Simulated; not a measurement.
# Zn4O12, a composed functional: a self-consistent calculation at fixed positions

Program: an electronic-structure code (development build), plane waves with its own PAW datasets. The cell is a known structure type with other elements put in, then strained and with its atoms displaced. It was generated, and needn't be a real material.

## Input

Lengths are in Å, energies in eV and positions fractional. Keys for the starting density, mixing and convergence are left out.

```yaml
crystal:
  lattice:
    - [-3.686146, 3.697281, 3.69243]
    - [3.693708, -3.687725, 3.690436]
    - [3.689311, 3.69089, -3.682874]
  atoms:
    - { symbol: Zn, position: [0.493234, 0.498584, 0.501307] }
    - { symbol: Zn, position: [0.993973, 0.006729, 0.503104] }
    - { symbol: Zn, position: [0.493167, 0.007073, 0.007477] }
    - { symbol: Zn, position: [0.997045, 0.501005, 0.00309] }
    - { symbol: O, position: [0.499061, 0.217122, 0.27448] }
    - { symbol: O, position: [0.959215, 0.228417, 0.730604] }
    - { symbol: O, position: [0.494253, 0.769111, 0.732755] }
    - { symbol: O, position: [0.048484, 0.774113, 0.269494] }
    - { symbol: O, position: [0.264979, 0.502265, 0.22434] }
    - { symbol: O, position: [0.723393, 0.946497, 0.223287] }
    - { symbol: O, position: [0.727691, 0.493927, 0.772067] }
    - { symbol: O, position: [0.271103, 0.045079, 0.770781] }
    - { symbol: O, position: [0.219367, 0.270291, 0.504308] }
    - { symbol: O, position: [0.231593, 0.728034, 0.952291] }
    - { symbol: O, position: [0.768156, 0.732727, 0.49979] }
    - { symbol: O, position: [0.778547, 0.274489, 0.045344] }
kpoints:
  mp_grid: { grid: [4, 4, 4], shift: [0.0, 0.0, 0.0] }
magnetization:
  spin_polarized: false
scf:
  occupations: { method: fermi_dirac }
  lower_state_search: "off"
hamiltonian:
  pseudopotentials: { kind: paw }
  xc: { exchange: rpw86, correlation: pbe }
basis:
  ecutwfc: 420
```

## Result

- Free energy: -20230.4183 eV per cell, -1264.4011 eV per atom (its zero depends on the PAW datasets)
- Energy extrapolated to zero smearing: -20229.9751 eV per cell
- Valence electrons: 120
- k-points at the start of the run: 36
- Spin: not polarised

Electrons near each atom are the smooth valence density's integral over a sphere (radii in Å: Zn 1.40, O 0.95). The spheres may overlap, only waves up to 11 Å⁻¹ are summed, and the values aren't ionic charges.

| Atom | Electrons |
|---|---|
| Zn 1 | 12.77 |
| Zn 2 | 13.24 |
| Zn 3 | 13.20 |
| Zn 4 | 13.30 |
| O 5 | 5.46 |
| O 6 | 5.45 |
| O 7 | 5.41 |
| O 8 | 5.41 |
| O 9 | 5.43 |
| O 10 | 5.42 |
| O 11 | 5.43 |
| O 12 | 5.42 |
| O 13 | 5.45 |
| O 14 | 5.42 |
| O 15 | 5.42 |
| O 16 | 5.43 |

Long-wave Fourier components of the smooth valence density, as its integral over the cell times exp(-iG·r), in electrons:

| h k l | d, Å | Re | Im |
|---|---|---|---|
| 1 0 0 | 5.229 | -0.07 | -0.82 |
| 0 1 0 | 5.226 | -0.09 | -0.70 |
| 0 0 1 | 5.225 | 0.00 | -0.10 |
| 1 -1 0 | 5.220 | -1.08 | 0.83 |
| 0 1 -1 | 5.216 | -1.40 | 1.03 |
| 1 0 -1 | 5.215 | -0.74 | -0.48 |
| 1 -1 1 | 3.694 | -54.0 | -0.48 |
| 1 -1 -1 | 3.692 | -53.8 | -3.06 |
| 1 1 -1 | 3.691 | -53.7 | -2.39 |
| 1 0 1 | 3.020 | -0.03 | 0.16 |
| 1 1 0 | 3.019 | -0.69 | -0.61 |
| 0 1 1 | 3.019 | -0.08 | -0.14 |
| 2 -1 0 | 3.016 | 0.14 | 1.83 |
| 2 0 -1 | 3.014 | 0.38 | 1.06 |

This state isn't known to be the ground state.
